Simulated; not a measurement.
# HgPb3As2B6Cl4, a composed functional: a self-consistent calculation at fixed positions

Program: an electronic-structure code (development build), plane waves with its own PAW datasets. The cell is a crystal's, with a point defect. It was generated, and needn't be a real material.

## Input

Lengths are in Å, energies in eV and positions fractional. Keys for the starting density, mixing and convergence are left out.

```yaml
crystal:
  lattice:
    - [6.465643, -0.136051, 0.182553]
    - [-0.117267, 5.332859, -0.069297]
    - [0.151759, -0.114174, 9.098353]
  atoms:
    - { symbol: Hg, position: [0.288609, 0.260679, 0.449924] }
    - { symbol: Pb, position: [0.708081, 0.771823, 0.558494] }
    - { symbol: Pb, position: [0.527159, 0.245642, 0.840439] }
    - { symbol: Pb, position: [0.4718, 0.758344, 0.163024] }
    - { symbol: As, position: [0.77597, 0.262139, 0.313435] }
    - { symbol: As, position: [0.225231, 0.741166, 0.690386] }
    - { symbol: B, position: [0.722639, 0.25192, 0.106833] }
    - { symbol: B, position: [0.256307, 0.742923, 0.882471] }
    - { symbol: B, position: [0.592459, 0.011563, 0.365763] }
    - { symbol: B, position: [0.399724, 0.495689, 0.643266] }
    - { symbol: B, position: [0.409377, 0.995817, 0.645543] }
    - { symbol: B, position: [0.590167, 0.487095, 0.344691] }
    - { symbol: Cl, position: [0.24341, 0.246807, 0.086284] }
    - { symbol: Cl, position: [0.751796, 0.741268, 0.907016] }
    - { symbol: Cl, position: [0.888041, 0.243776, 0.662144] }
    - { symbol: Cl, position: [0.108264, 0.752947, 0.3456] }
kpoints:
  mp_grid: { grid: [3, 4, 2], shift: [0.0, 0.0, 0.5] }
magnetization:
  spin_polarized: false
scf:
  occupations: { method: fermi_dirac, width: 0.037 }
  lower_state_search: "off"
hamiltonian:
  pseudopotentials: { kind: paw }
  xc: { exchange: b88, correlation: lyp }
basis:
  ecutwfc: 420
```

## Result

- Free energy: -64637.9680 eV per cell, -4039.8730 eV per atom (its zero depends on the PAW datasets)
- Energy extrapolated to zero smearing: -64637.9511 eV per cell
- Valence electrons: 138
- k-points at the start of the run: 12
- Spin: not polarised

Electrons near each atom are the smooth valence density's integral over a sphere (radii in Å: Hg 1.40, Pb 1.40, As 1.40, B 1.15, Cl 1.28). The spheres may overlap, only waves up to 11 Å⁻¹ are summed, and the values aren't ionic charges.

| Atom | Electrons |
|---|---|
| Hg 1 | 18.62 |
| Pb 2 | 12.11 |
| Pb 3 | 12.02 |
| Pb 4 | 11.98 |
| As 5 | 15.05 |
| As 6 | 15.16 |
| B 7 | 2.38 |
| B 8 | 2.61 |
| B 9 | 2.93 |
| B 10 | 2.96 |
| B 11 | 2.94 |
| B 12 | 3.01 |
| Cl 13 | 6.16 |
| Cl 14 | 6.17 |
| Cl 15 | 6.22 |
| Cl 16 | 6.20 |

Long-wave Fourier components of the smooth valence density, as its integral over the cell times exp(-iG·r), in electrons:

| h k l | d, Å | Re | Im |
|---|---|---|---|
| 0 0 1 | 9.088 | -25.7 | -0.68 |
| 1 0 0 | 6.457 | -25.6 | -5.95 |
| 1 0 1 | 5.377 | -0.42 | 5.84 |
| 0 1 0 | 5.328 | -0.43 | -6.18 |
| 1 0 -1 | 5.158 | -12.6 | 4.97 |
| 0 1 -1 | 4.645 | 13.9 | 4.64 |
| 0 1 1 | 4.549 | -13.4 | 6.35 |
| 0 0 2 | 4.544 | -7.21 | 3.53 |
| 1 -1 0 | 4.198 | -4.00 | 0.35 |
| 1 1 0 | 4.027 | 2.18 | 3.37 |
| 1 -1 1 | 3.882 | 2.01 | -2.67 |
| 1 0 2 | 3.796 | -8.53 | -5.12 |
| 1 -1 -1 | 3.744 | -15.0 | 0.14 |
| 1 1 1 | 3.695 | -5.88 | -2.33 |

This state isn't known to be the ground state.
